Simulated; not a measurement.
# I4Ru4O4, PBE: a self-consistent calculation at fixed positions

Program: an electronic-structure code (development build), plane waves with its own PAW datasets. The cell is disordered. It was generated, and needn't be a real material.

## Input

Lengths are in Å, energies in eV and positions fractional. Keys for the starting density, mixing and convergence are left out.

```yaml
crystal:
  lattice:
    - [5.458719, -1.020005, 1.132226]
    - [-0.187337, 7.699, 0.251411]
    - [-3.120136, 2.030976, 5.990702]
  atoms:
    - { symbol: I, position: [0.98669, 0.927545, 0.410175] }
    - { symbol: I, position: [0.406436, 0.750968, 0.345918] }
    - { symbol: I, position: [0.195456, 0.295096, 0.525419] }
    - { symbol: I, position: [0.423889, 0.588152, 0.831504] }
    - { symbol: Ru, position: [0.840466, 0.519527, 0.658403] }
    - { symbol: Ru, position: [0.670239, 0.214112, 0.03557] }
    - { symbol: Ru, position: [0.101252, 0.044306, 0.971664] }
    - { symbol: Ru, position: [0.611038, 0.044632, 0.597244] }
    - { symbol: O, position: [0.613944, 0.362994, 0.304396] }
    - { symbol: O, position: [0.95878, 0.581752, 0.306315] }
    - { symbol: O, position: [0.453501, 0.885878, 0.936929] }
    - { symbol: O, position: [0.241808, 0.393801, 0.144346] }
kpoints:
  mp_grid: { grid: [4, 3, 3], shift: [0.0, 0.5, 0.0] }
magnetization:
  spin_polarized: false
scf:
  occupations: { method: fermi_dirac }
  lower_state_search: "off"
hamiltonian:
  pseudopotentials: { kind: paw }
  xc: pbe
basis:
  ecutwfc: 420
```

## Result

- Free energy: -55807.1838 eV per cell, -4650.5987 eV per atom (its zero depends on the PAW datasets)
- Energy extrapolated to zero smearing: -55806.7888 eV per cell
- Valence electrons: 156
- k-points at the start of the run: 19
- Spin: not polarised

Electrons near each atom are the smooth valence density's integral over a sphere (radii in Å: I 1.40, Ru 1.40, O 0.95). The spheres may overlap, only waves up to 11 Å⁻¹ are summed, and the values aren't ionic charges.

| Atom | Electrons |
|---|---|
| I 1 | 14.93 |
| I 2 | 14.88 |
| I 3 | 14.83 |
| I 4 | 14.83 |
| Ru 5 | 14.46 |
| Ru 6 | 14.40 |
| Ru 7 | 14.43 |
| Ru 8 | 14.44 |
| O 9 | 5.22 |
| O 10 | 5.27 |
| O 11 | 5.29 |
| O 12 | 5.24 |

Long-wave Fourier components of the smooth valence density, as its integral over the cell times exp(-iG·r), in electrons:

| h k l | d, Å | Re | Im |
|---|---|---|---|
| 0 1 0 | 7.242 | 4.35 | -6.30 |
| 0 0 1 | 6.432 | -14.9 | 1.56 |
| 0 1 1 | 5.678 | 7.45 | -16.2 |
| 1 0 0 | 5.361 | -7.91 | -4.60 |
| 1 0 -1 | 4.784 | -4.66 | 4.71 |
| 1 -1 -1 | 4.713 | 1.40 | -2.20 |
| 1 -1 0 | 4.548 | -0.54 | 8.49 |
| 0 1 -1 | 4.246 | 0.29 | -2.01 |
| 1 1 0 | 4.104 | 13.3 | -5.04 |
| 1 0 1 | 3.670 | -16.5 | -9.44 |
| 0 2 1 | 3.628 | 20.4 | 8.67 |
| 0 2 0 | 3.621 | 14.1 | -4.07 |
| 1 1 -1 | 3.525 | 16.4 | 4.92 |
| 1 -2 -1 | 3.440 | 6.45 | -10.0 |

This state isn't known to be the ground state.
